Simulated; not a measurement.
# In2Se4Tl2, a composed functional: a self-consistent calculation at fixed positions

Program: an electronic-structure code (development build), plane waves with its own PAW datasets. The cell is a known structure type with other elements put in, at an estimated volume, with no exact symmetry. It was generated, and needn't be a real material.

## Input

Lengths are in Å, energies in eV and positions fractional. Keys for the starting density, mixing and convergence are left out.

```yaml
crystal:
  lattice:
    - [-4.12252239, 4.10479297, 3.40194215]
    - [4.17120023, -4.0554692, 3.40117933]
    - [4.06394595, 3.99689175, -3.3437315]
  atoms:
    - { symbol: In, position: [0.758014, 0.228777, 0.423162] }
    - { symbol: In, position: [0.304949, 0.801946, 0.511668] }
    - { symbol: Se, position: [0.704419, 0.178957, 0.793129] }
    - { symbol: Se, position: [0.213265, 0.287805, 0.501866] }
    - { symbol: Se, position: [0.258263, 0.791381, 0.149578] }
    - { symbol: Se, position: [0.7887, 0.651589, 0.490436] }
    - { symbol: Tl, position: [0.251681, 0.263177, 0.050556] }
    - { symbol: Tl, position: [0.728185, 0.728315, 0.974149] }
kpoints:
  mp_grid: { grid: [4, 4, 3], shift: [0.0, 0.0, 0.0] }
magnetization:
  spin_polarized: false
scf:
  occupations: { method: fermi_dirac, width: 0.0287 }
  lower_state_search: "off"
hamiltonian:
  pseudopotentials: { kind: paw }
  xc: { exchange: r2scan, correlation: pbesol }
basis:
  ecutwfc: 500
```

## Result

- Free energy: -56127.2279 eV per cell, -7015.9035 eV per atom (its zero depends on the PAW datasets)
- Energy extrapolated to zero smearing: -56127.2279 eV per cell
- Valence electrons: 116
- k-points at the start of the run: 26
- Spin: not polarised

Electrons near each atom are the smooth valence density's integral over a sphere (radii in Å: In 1.40, Se 1.40, Tl 1.40). The spheres may overlap, only waves up to 11 Å⁻¹ are summed, and the values aren't ionic charges.

| Atom | Electrons |
|---|---|
| In 1 | 11.31 |
| In 2 | 11.56 |
| Se 3 | 15.18 |
| Se 4 | 14.92 |
| Se 5 | 15.18 |
| Se 6 | 14.95 |
| Tl 7 | 11.19 |
| Tl 8 | 11.17 |

Long-wave Fourier components of the smooth valence density, as the integral over the cell of the density times exp(-iG·r), in electrons:

| h k l | d, Å | Re | Im |
|---|---|---|---|
| 1 -1 0 | 5.817 | -6.12 | -2.13 |
| 0 0 1 | 5.733 | -16.1 | -4.24 |
| 0 1 0 | 5.281 | 0.73 | -1.84 |
| 1 0 0 | 5.247 | -2.59 | -0.10 |
| 1 0 -1 | 5.208 | 16.0 | 0.31 |
| 0 1 -1 | 5.172 | -5.20 | 3.40 |
| 1 -1 -1 | 4.117 | 8.03 | 2.12 |
| 1 -1 1 | 4.050 | 0.24 | 1.64 |
| 1 1 -1 | 3.401 | 12.8 | 9.62 |
| 1 -2 0 | 3.253 | -37.8 | 8.55 |
| 0 1 1 | 3.241 | 19.3 | 7.80 |
| 2 -1 -1 | 3.236 | -33.0 | 3.87 |
| 2 -1 0 | 3.229 | 17.8 | -4.04 |
| 1 0 1 | 3.217 | -23.7 | -6.46 |

This state isn't known to be the ground state.
